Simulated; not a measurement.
# NbKO3, a composed functional: a self-consistent calculation at fixed positions

Program: an electronic-structure code (development build), plane waves with its own PAW datasets. The cell is strained, with displaced atoms. It was generated, and needn't be a real material.

## Input

Lengths are in Å, energies in eV and positions fractional. Keys for the starting density, mixing and convergence are left out.

```yaml
crystal:
  lattice:
    - [-2.788391, -0.006292, 2.791508]
    - [-0.018538, -3.916703, -0.009727]
    - [2.777009, 0.020304, 2.780172]
  atoms:
    - { symbol: Nb, position: [0.011072, 0.02153, 0.008086] }
    - { symbol: K, position: [0.534186, 0.506049, 0.494878] }
    - { symbol: O, position: [0.010234, 0.507148, 0.055755] }
    - { symbol: O, position: [0.105552, 0.005911, 0.545266] }
    - { symbol: O, position: [0.520022, 0.95845, 0.024193] }
kpoints:
  mp_grid: { grid: [5, 5, 5], shift: [0.5, 0.5, 0.0] }
magnetization:
  spin_polarized: false
scf:
  occupations: { method: fermi_dirac, width: 0.1285 }
  lower_state_search: "off"
hamiltonian:
  pseudopotentials: { kind: paw }
  xc: { exchange: { rpbe: 0.77, rpw86: 0.23 }, correlation: lyp }
basis:
  ecutwfc: 420
```

## Result

- Free energy: -7828.6291 eV per cell, -1565.7258 eV per atom (its zero depends on the PAW datasets)
- Energy extrapolated to zero smearing: -7828.6291 eV per cell
- Valence electrons: 40
- k-points at the start of the run: 63
- Spin: not polarised

Electrons near each atom are the smooth valence density's integral over a sphere (radii in Å: Nb 1.40, K 1.40, O 0.95). The spheres may overlap, only waves up to 11 Å⁻¹ are summed, and the values aren't ionic charges.

| Atom | Electrons |
|---|---|
| Nb 1 | 12.17 |
| K 2 | 8.00 |
| O 3 | 5.83 |
| O 4 | 5.81 |
| O 5 | 5.80 |

Long-wave Fourier components of the smooth valence density, as the integral over the cell of the density times exp(-iG·r), in electrons:

| h k l | d, Å | Re | Im |
|---|---|---|---|
| 1 0 0 | 3.946 | 6.37 | -2.11 |
| 0 0 1 | 3.929 | 7.16 | -1.71 |
| 0 1 0 | 3.917 | 7.04 | 0.47 |
| 0 1 -1 | 2.788 | 6.45 | -1.52 |
| 1 0 1 | 2.786 | 8.00 | 1.41 |
| 1 1 0 | 2.784 | 5.24 | -5.32 |
| 1 0 -1 | 2.783 | 6.46 | 1.43 |
| 1 -1 0 | 2.775 | 5.88 | -1.20 |
| 0 1 1 | 2.760 | 6.84 | 2.35 |
| 1 1 -1 | 2.279 | -9.18 | -0.14 |
| 1 -1 1 | 2.276 | -7.61 | 6.66 |
| 1 1 1 | 2.265 | -7.84 | 4.28 |
| 1 -1 -1 | 2.258 | -9.19 | 2.15 |
| 2 0 0 | 1.973 | 12.9 | -5.80 |

This state isn't known to be the ground state.
